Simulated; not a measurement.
# Fe2Tm4As4, a composed functional: a self-consistent calculation at fixed positions

Program: an electronic-structure code (development build), plane waves with its own PAW datasets. The cell is a known structure type with other elements put in, at an estimated volume. It was generated, and needn't be a real material.

## Input

Lengths are in Å, energies in eV and positions fractional. Keys for the starting density, mixing and convergence are left out.

```yaml
crystal:
  lattice:
    - [4.09554351, 0.0, 0.0]
    - [-2.04777176, 3.54684728, 0.0]
    - [0.0, 0.0, 13.78084377]
  atoms:
    - { symbol: Fe, position: [0.0, 0.0, 0.25] }
    - { symbol: Fe, position: [0.0, 0.0, 0.75] }
    - { symbol: Tm, position: [0.3333, 0.6667, 0.61764] }
    - { symbol: Tm, position: [0.6666, 0.3333, 0.11764] }
    - { symbol: Tm, position: [0.3333, 0.6667, 0.88236] }
    - { symbol: Tm, position: [0.6667, 0.3334, 0.38236] }
    - { symbol: As, position: [0.0, 0.0, 0.0] }
    - { symbol: As, position: [0.0, 0.0, 0.5] }
    - { symbol: As, position: [0.3333, 0.6667, 0.25] }
    - { symbol: As, position: [0.6666, 0.3333, 0.75] }
kpoints:
  mp_grid: { grid: [5, 5, 2], shift: [0.0, 0.0, 0.0] }
magnetization:
  spin_polarized: false
scf:
  occupations: { method: fermi_dirac }
  lower_state_search: "off"
hamiltonian:
  pseudopotentials: { kind: paw }
  xc: { exchange: { pbe: 0.29, b88: 0.71 }, correlation: vwn5 }
basis:
  ecutwfc: 420
```

## Result

- Free energy: -80703.3363 eV per cell, -8070.3336 eV per atom (its zero depends on the PAW datasets)
- Energy extrapolated to zero smearing: -80702.5784 eV per cell
- Valence electrons: 184
- k-points at the start of the run: 26
- Spin: not polarised

Electrons near each atom are the smooth valence density's integral over a sphere (radii in Å: Fe 1.40, Tm 1.40, As 1.40). The spheres may overlap, only waves up to 11 Å⁻¹ are summed, and the values aren't ionic charges.

| Atom | Electrons |
|---|---|
| Fe 1 | 15.94 |
| Fe 2 | 15.94 |
| Tm 3 | 20.95 |
| Tm 4 | 20.95 |
| Tm 5 | 20.95 |
| Tm 6 | 20.95 |
| As 7 | 14.27 |
| As 8 | 14.27 |
| As 9 | 14.48 |
| As 10 | 14.48 |

Long-wave Fourier components of the smooth valence density, as its integral over the cell times exp(-iG·r), in electrons:

| h k l | d, Å | Re | Im |
|---|---|---|---|
| 0 0 2 | 6.890 | -21.9 | 0.00 |
| 0 1 0 | 3.547 | 2.01 | 0.01 |
| 1 -1 0 | 3.547 | 1.99 | -0.01 |
| 1 0 0 | 3.547 | 2.00 | -0.01 |
| 0 0 4 | 3.445 | 2.20 | 0.00 |
| 0 1 1 | 3.435 | -20.6 | 0.00 |
| 0 1 -1 | 3.435 | 20.6 | -0.01 |
| 1 -1 1 | 3.435 | -20.6 | -0.01 |
| 1 -1 -1 | 3.435 | 20.6 | 0.01 |
| 1 0 1 | 3.435 | 20.6 | 0.00 |
| 1 0 -1 | 3.435 | -20.6 | 0.00 |
| 0 1 2 | 3.154 | 4.74 | -0.01 |
| 0 1 -2 | 3.154 | 4.75 | 0.01 |
| 1 -1 2 | 3.154 | 4.75 | 0.00 |

This state isn't known to be the ground state.
